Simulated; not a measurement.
# La6Ge6Br4, r2SCAN: a self-consistent calculation at fixed positions

Program: an electronic-structure code (development build), plane waves with its own PAW datasets. The cell is a slab in vacuum. It was generated, and needn't be a real material.

## Input

Lengths are in Å, energies in eV and positions fractional. Keys for the starting density, mixing and convergence are left out.

```yaml
crystal:
  lattice:
    - [10.925313, 0.0, 0.0]
    - [-0.098613, 4.166612, 0.0]
    - [0.0, 0.0, 21.393527]
  atoms:
    - { symbol: La, position: [0.846326, 0.392194, 0.030767] }
    - { symbol: La, position: [0.180792, 0.802494, 0.147565] }
    - { symbol: Ge, position: [0.856726, 0.271008, 0.376826] }
    - { symbol: Ge, position: [0.3639, 0.358469, 0.224345] }
    - { symbol: La, position: [0.931277, 0.833209, 0.278011] }
    - { symbol: La, position: [0.290045, 0.776314, 0.31839] }
    - { symbol: La, position: [0.570624, 0.842959, 0.2122] }
    - { symbol: La, position: [0.666588, 0.798494, 0.390475] }
    - { symbol: Ge, position: [0.714223, 0.328023, 0.279542] }
    - { symbol: Ge, position: [0.501342, 0.305899, 0.322707] }
    - { symbol: Br, position: [0.896926, 0.801042, 0.138454] }
    - { symbol: Br, position: [0.12739, 0.382564, 0.051187] }
    - { symbol: Ge, position: [0.088424, 0.237994, 0.35101] }
    - { symbol: Ge, position: [0.140546, 0.382723, 0.235537] }
    - { symbol: Br, position: [0.631125, 0.298293, 0.099778] }
    - { symbol: Br, position: [0.402986, 0.854594, 0.055394] }
kpoints:
  mp_grid: { grid: [2, 4, 1], shift: [0.0, 0.5, 0.0] }
magnetization:
  spin_polarized: false
scf:
  occupations: { method: fermi_dirac }
  lower_state_search: "off"
hamiltonian:
  pseudopotentials: { kind: paw }
  xc: r2scan
basis:
  ecutwfc: 500
```

## Result

- Free energy: -74591.7733 eV per cell, -4661.9858 eV per atom (its zero depends on the PAW datasets)
- Energy extrapolated to zero smearing: -74591.6726 eV per cell
- Valence electrons: 178
- k-points at the start of the run: 4
- Spin: not polarised

Electrons near each atom are the smooth valence density's integral over a sphere (radii in Å: La 1.40, Ge 1.40, Br 1.40). The spheres may overlap, only waves up to 11 Å⁻¹ are summed, and the values aren't ionic charges.

| Atom | Electrons |
|---|---|
| La 1 | 8.14 |
| La 2 | 8.30 |
| Ge 3 | 13.07 |
| Ge 4 | 13.20 |
| La 5 | 8.30 |
| La 6 | 8.31 |
| La 7 | 8.23 |
| La 8 | 8.28 |
| Ge 9 | 13.18 |
| Ge 10 | 13.12 |
| Br 11 | 6.19 |
| Br 12 | 6.17 |
| Ge 13 | 13.00 |
| Ge 14 | 13.35 |
| Br 15 | 6.15 |
| Br 16 | 6.07 |

Long-wave Fourier components of the smooth valence density, as the integral over the cell of the density times exp(-iG·r), in electrons:

| h k l | d, Å | Re | Im |
|---|---|---|---|
| 0 0 1 | 21.393 | 4.56 | -137 |
| 1 0 0 | 10.922 | 5.41 | 2.67 |
| 0 0 2 | 10.697 | -56.0 | 17.5 |
| 1 0 1 | 9.728 | -2.53 | -9.90 |
| 1 0 -1 | 9.728 | 4.08 | -9.90 |
| 1 0 2 | 7.642 | -7.18 | 16.6 |
| 1 0 -2 | 7.642 | 24.9 | 10.1 |
| 0 0 3 | 7.131 | 41.6 | 5.87 |
| 1 0 3 | 5.971 | 21.5 | 2.17 |
| 1 0 -3 | 5.971 | -10.5 | 25.2 |
| 2 0 0 | 5.461 | -5.80 | -6.57 |
| 0 0 4 | 5.348 | -0.98 | -31.7 |
| 2 0 1 | 5.291 | -11.6 | 6.65 |
| 2 0 -1 | 5.291 | 6.81 | -0.20 |

This state isn't known to be the ground state.
